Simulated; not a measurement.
# Au2SrSi2, r2SCAN: a self-consistent calculation at fixed positions

Program: an electronic-structure code (development build), plane waves with its own PAW datasets. The cell is strained, with displaced atoms. It was generated, and needn't be a real material.

## Input

Lengths are in Å, energies in eV and positions fractional. Keys for the starting density, mixing and convergence are left out.

```yaml
crystal:
  lattice:
    - [0.01349, 4.375337, -0.014094]
    - [4.373883, 0.01349, 0.002516]
    - [2.190767, 2.210764, -5.062733]
  atoms:
    - { symbol: Au, position: [0.742524, 0.265561, 0.490925] }
    - { symbol: Au, position: [0.244042, 0.742109, 0.499033] }
    - { symbol: Sr, position: [0.016712, 0.011701, 0.000937] }
    - { symbol: Si, position: [0.326703, 0.345338, 0.284832] }
    - { symbol: Si, position: [0.640045, 0.625234, 0.719958] }
kpoints:
  mp_grid: { grid: [5, 5, 4], shift: [0.0, 0.5, 0.0] }
magnetization:
  spin_polarized: false
scf:
  occupations: { method: fermi_dirac }
  lower_state_search: "off"
hamiltonian:
  pseudopotentials: { kind: paw }
  xc: r2scan
basis:
  ecutwfc: 500
```

## Result

- Free energy: -31162.0467 eV per cell, -6232.4093 eV per atom (its zero depends on the PAW datasets)
- Energy extrapolated to zero smearing: -31162.0168 eV per cell
- Valence electrons: 56
- k-points at the start of the run: 51
- Spin: not polarised

Electrons near each atom are the smooth valence density's integral over a sphere (radii in Å: Au 1.40, Sr 1.40, Si 1.40). The spheres may overlap, only waves up to 11 Å⁻¹ are summed, and the values aren't ionic charges.

| Atom | Electrons |
|---|---|
| Au 1 | 18.23 |
| Au 2 | 18.21 |
| Sr 3 | 8.08 |
| Si 4 | 3.67 |
| Si 5 | 3.58 |

Long-wave Fourier components of the smooth valence density, as the integral over the cell of the density times exp(-iG·r), in electrons:

| h k l | d, Å | Re | Im |
|---|---|---|---|
| 0 0 1 | 5.057 | -25.4 | -1.03 |
| 1 0 1 | 4.025 | 4.23 | -0.88 |
| 0 1 0 | 4.016 | 1.52 | -0.64 |
| 0 1 1 | 4.013 | 5.05 | -0.68 |
| 1 0 0 | 4.006 | 3.82 | -0.89 |
| 1 1 1 | 3.103 | -17.1 | -1.63 |
| 1 -1 0 | 3.084 | -16.9 | -1.72 |
| 1 0 2 | 2.679 | 3.95 | -0.49 |
| 0 1 -1 | 2.672 | 7.21 | -0.25 |
| 0 1 2 | 2.669 | 4.66 | -0.28 |
| 1 0 -1 | 2.662 | 4.71 | -0.24 |
| 1 1 2 | 2.649 | 24.3 | 0.90 |
| 1 1 0 | 2.640 | 24.0 | -0.41 |
| 1 -1 1 | 2.639 | 24.2 | 1.87 |

This state isn't known to be the ground state.
